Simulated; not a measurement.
# Sr2Mg2F8, a composed functional: a self-consistent calculation at fixed positions

Program: an electronic-structure code (development build), plane waves with its own PAW datasets. The cell is strained, with displaced atoms. It was generated, and needn't be a real material.

## Input

Lengths are in Å, energies in eV and positions fractional. Keys for the starting density, mixing and convergence are left out.

```yaml
crystal:
  lattice:
    - [3.902337, -0.016601, 0.013346]
    - [1.981715, -7.254762, 0.010522]
    - [-0.019112, 0.002995, -5.595478]
  atoms:
    - { symbol: Sr, position: [0.329317, 0.321323, 0.95025] }
    - { symbol: Sr, position: [0.710292, 0.674253, 0.465022] }
    - { symbol: Mg, position: [0.875317, 0.18783, 0.394804] }
    - { symbol: Mg, position: [0.093666, 0.8282, 0.895464] }
    - { symbol: F, position: [0.848036, 0.295643, 0.68464] }
    - { symbol: F, position: [0.182436, 0.677899, 0.18034] }
    - { symbol: F, position: [0.065962, 0.923499, 0.571382] }
    - { symbol: F, position: [0.975713, 0.053308, 0.068402] }
    - { symbol: F, position: [0.844646, 0.401875, 0.21104] }
    - { symbol: F, position: [0.212108, 0.592379, 0.725213] }
    - { symbol: F, position: [0.419891, 0.171002, 0.370941] }
    - { symbol: F, position: [0.638685, 0.826532, 0.89744] }
kpoints:
  mp_grid: { grid: [5, 3, 3], shift: [0.0, 0.5, 0.5] }
magnetization:
  spin_polarized: false
scf:
  occupations: { method: cold, width: 0.038 }
  lower_state_search: "off"
hamiltonian:
  pseudopotentials: { kind: paw }
  xc: { exchange: { slater: 0.58, b88: 0.42 }, correlation: pbe }
basis:
  ecutwfc: 420
```

## Result

- Free energy: -17124.8568 eV per cell, -1427.0714 eV per atom (its zero depends on the PAW datasets)
- Energy extrapolated to zero smearing: -17124.8568 eV per cell
- Valence electrons: 96
- k-points at the start of the run: 23
- Spin: not polarised

Electrons near each atom are the smooth valence density's integral over a sphere (radii in Å: Sr 1.40, Mg 1.40, F 0.96). The spheres may overlap, only waves up to 11 Å⁻¹ are summed, and the values aren't ionic charges.

| Atom | Electrons |
|---|---|
| Sr 1 | 8.07 |
| Sr 2 | 8.04 |
| Mg 3 | 10.48 |
| Mg 4 | 10.62 |
| F 5 | 6.75 |
| F 6 | 6.72 |
| F 7 | 6.72 |
| F 8 | 6.73 |
| F 9 | 6.75 |
| F 10 | 6.75 |
| F 11 | 6.75 |
| F 12 | 6.75 |

Long-wave Fourier components of the smooth valence density, as its integral over the cell times exp(-iG·r), in electrons:

| h k l | d, Å | Re | Im |
|---|---|---|---|
| 0 1 0 | 7.246 | 3.08 | -0.10 |
| 0 0 1 | 5.595 | 1.42 | 0.10 |
| 0 1 -1 | 4.431 | 12.3 | 7.10 |
| 0 1 1 | 4.426 | -11.2 | 7.91 |
| 1 1 0 | 3.776 | 17.0 | 2.40 |
| 1 0 0 | 3.760 | 20.9 | 0.43 |
| 0 2 0 | 3.623 | -19.4 | 0.57 |
| 1 1 -1 | 3.140 | 5.42 | 7.27 |
| 1 0 -1 | 3.130 | -4.86 | -10.3 |
| 1 1 1 | 3.120 | -6.74 | 10.5 |
| 1 0 1 | 3.112 | 6.54 | -9.17 |
| 1 2 0 | 3.048 | -0.73 | -0.20 |
| 0 2 -1 | 3.043 | 16.8 | 15.1 |
| 0 2 1 | 3.040 | -13.0 | 14.0 |

This state isn't known to be the ground state.
